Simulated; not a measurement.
# Gd2Ru4Si2C2, r2SCAN: a self-consistent calculation at fixed positions

Program: an electronic-structure code (development build), plane waves with its own PAW datasets. The cell matches entry 4001092 of the Crystallography Open Database, at 1.006 times its volume per atom.

## Input

Lengths are in Å, energies in eV and positions fractional. Keys for the starting density, mixing and convergence are left out.

```yaml
crystal:
  lattice:
    - [3.837159, 0.0, 0.0]
    - [1.91858, -5.544845, 0.0]
    - [0.0, 0.0, -7.170378]
  atoms:
    - { symbol: Gd, position: [0.04809, 0.90382, 0.75] }
    - { symbol: Gd, position: [0.95191, 0.09618, 0.25] }
    - { symbol: Ru, position: [0.66488, 0.67024, 0.44238] }
    - { symbol: Ru, position: [0.33512, 0.32976, 0.94238] }
    - { symbol: Ru, position: [0.33512, 0.32976, 0.55762] }
    - { symbol: Ru, position: [0.66488, 0.67024, 0.05762] }
    - { symbol: Si, position: [0.76927, 0.46146, 0.75] }
    - { symbol: Si, position: [0.23073, 0.53854, 0.25] }
    - { symbol: C, position: [0.5, 0.0, 0.0] }
    - { symbol: C, position: [0.5, 0.0, 0.5] }
kpoints:
  mp_grid: { grid: [5, 3, 3], shift: [0.0, 0.0, 0.0] }
magnetization:
  spin_polarized: false
scf:
  occupations: { method: tetrahedron }
hamiltonian:
  pseudopotentials: { kind: paw }
  xc: r2scan
basis:
  ecutwfc: 500
```

## Result

- Free energy: -44026.8291 eV per cell, -4402.6829 eV per atom (its zero depends on the PAW datasets)
- Valence electrons: 116
- k-points at the start of the run: 16
- Spin: not polarised

Electrons near each atom are the smooth valence density's integral over a sphere (radii in Å: Gd 1.40, Ru 1.40, Si 1.40, C 1.06). The spheres may overlap, only waves up to 11 Å⁻¹ are summed, and the values aren't ionic charges.

| Atom | Electrons |
|---|---|
| Gd 1 | 15.86 |
| Gd 2 | 15.86 |
| Ru 3 | 15.60 |
| Ru 4 | 15.60 |
| Ru 5 | 15.60 |
| Ru 6 | 15.60 |
| Si 7 | 3.90 |
| Si 8 | 3.90 |
| C 9 | 4.02 |
| C 10 | 4.02 |

Long-wave Fourier components of the smooth valence density, as its integral over the cell times exp(-iG·r), in electrons:

| h k l | d, Å | Re | Im |
|---|---|---|---|
| 0 1 0 | 5.545 | -0.24 | 0.00 |
| 0 1 1 | 4.386 | 1.22 | 0.00 |
| 0 1 -1 | 4.386 | -1.22 | 0.00 |
| 1 0 0 | 3.626 | -4.87 | 0.00 |
| 1 1 0 | 3.626 | -4.87 | 0.00 |
| 0 0 2 | 3.585 | 11.5 | 0.00 |
| 1 0 1 | 3.236 | 16.5 | 0.00 |
| 1 0 -1 | 3.236 | -16.5 | 0.00 |
| 1 1 1 | 3.236 | -16.5 | 0.00 |
| 1 1 -1 | 3.236 | 16.5 | 0.00 |
| 0 1 2 | 3.011 | -24.5 | 0.00 |
| 0 1 -2 | 3.011 | -24.5 | 0.00 |
| 0 2 0 | 2.772 | -6.79 | 0.00 |
| 1 2 0 | 2.662 | 41.3 | 0.00 |

This state isn't known to be the ground state.
